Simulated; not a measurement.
# Os2LuSi2, HSE06: a self-consistent calculation at fixed positions

Program: an electronic-structure code (development build), plane waves with its own PAW datasets. The cell is strained, with displaced atoms. It was generated, and needn't be a real material.

## Input

Lengths are in Å, energies in eV and positions fractional. Keys for the starting density, mixing and convergence are left out.

```yaml
crystal:
  lattice:
    - [0.008157, 4.126859, -0.027646]
    - [4.157711, 0.008157, 0.005942]
    - [2.07603, 2.099631, -4.795376]
  atoms:
    - { symbol: Os, position: [0.7295, 0.20316, 0.524065], spin: 2.0 }
    - { symbol: Os, position: [0.269974, 0.756795, 0.512388], spin: 2.0 }
    - { symbol: Lu, position: [0.949394, 0.981192, 0.036358] }
    - { symbol: Si, position: [0.306619, 0.297623, 0.310166] }
    - { symbol: Si, position: [0.585129, 0.631472, 0.760411] }
kpoints:
  mp_grid: { grid: [3, 3, 2], shift: [0, 0, 0] }
magnetization:
  spin_polarized: true
scf:
  occupations: { method: gaussian, width: 0.0141 }
  lower_state_search: full
hamiltonian:
  pseudopotentials: { kind: paw }
  xc: hse06
basis:
  ecutwfc: 420
```

## Result

The hybrid ran on the mesh above. Its free energy and density were then corrected to a 5×5×4 mesh, by adding the change that a PBE run showed between the two meshes.

- Free energy: -38778.5789 eV per cell, -7755.7158 eV per atom (its zero depends on the PAW datasets)
- Valence electrons: 65
- Spin: collinear
- Total spin moment of the cell: about 0.2 μB

Electrons near each atom are the smooth valence density's integral over a sphere (radii in Å: Os 1.40, Lu 1.40, Si 1.40). The spheres may overlap, only waves up to 11 Å⁻¹ are summed, and the values aren't ionic charges. The spin moments are the program's own, from other spheres that don't overlap.

| Atom | Electrons | Spin moment, μB |
|---|---|---|
| Os 1 | 15.42 | 0.03 |
| Os 2 | 15.47 | 0.04 |
| Lu 3 | 22.78 | 0.02 |
| Si 4 | 4.69 | 0.00 |
| Si 5 | 4.34 | 0.00 |

Long-wave Fourier components of the smooth valence density, as its integral over the cell times exp(-iG·r), in electrons:

| h k l | d, Å | Re | Im |
|---|---|---|---|
| 0 0 1 | 4.784 | -5.61 | -1.71 |
| 0 1 0 | 3.817 | 21.2 | 2.35 |
| 0 1 1 | 3.809 | 13.4 | -2.18 |
| 1 0 1 | 3.808 | 18.9 | 1.23 |
| 1 0 0 | 3.771 | 13.2 | 5.26 |
| 1 1 1 | 2.935 | 1.15 | 4.07 |
| 1 -1 0 | 2.923 | 0.87 | 5.90 |
| 1 0 2 | 2.540 | 15.5 | -2.04 |
| 0 1 -1 | 2.534 | 12.4 | 4.98 |
| 0 1 2 | 2.527 | 16.8 | -5.41 |
| 1 1 2 | 2.510 | 29.5 | -1.83 |
| 1 0 -1 | 2.507 | 16.2 | 8.73 |
| 1 -1 1 | 2.507 | 29.0 | -3.89 |
| 1 1 0 | 2.493 | 27.2 | 7.87 |

This state isn't known to be the ground state.
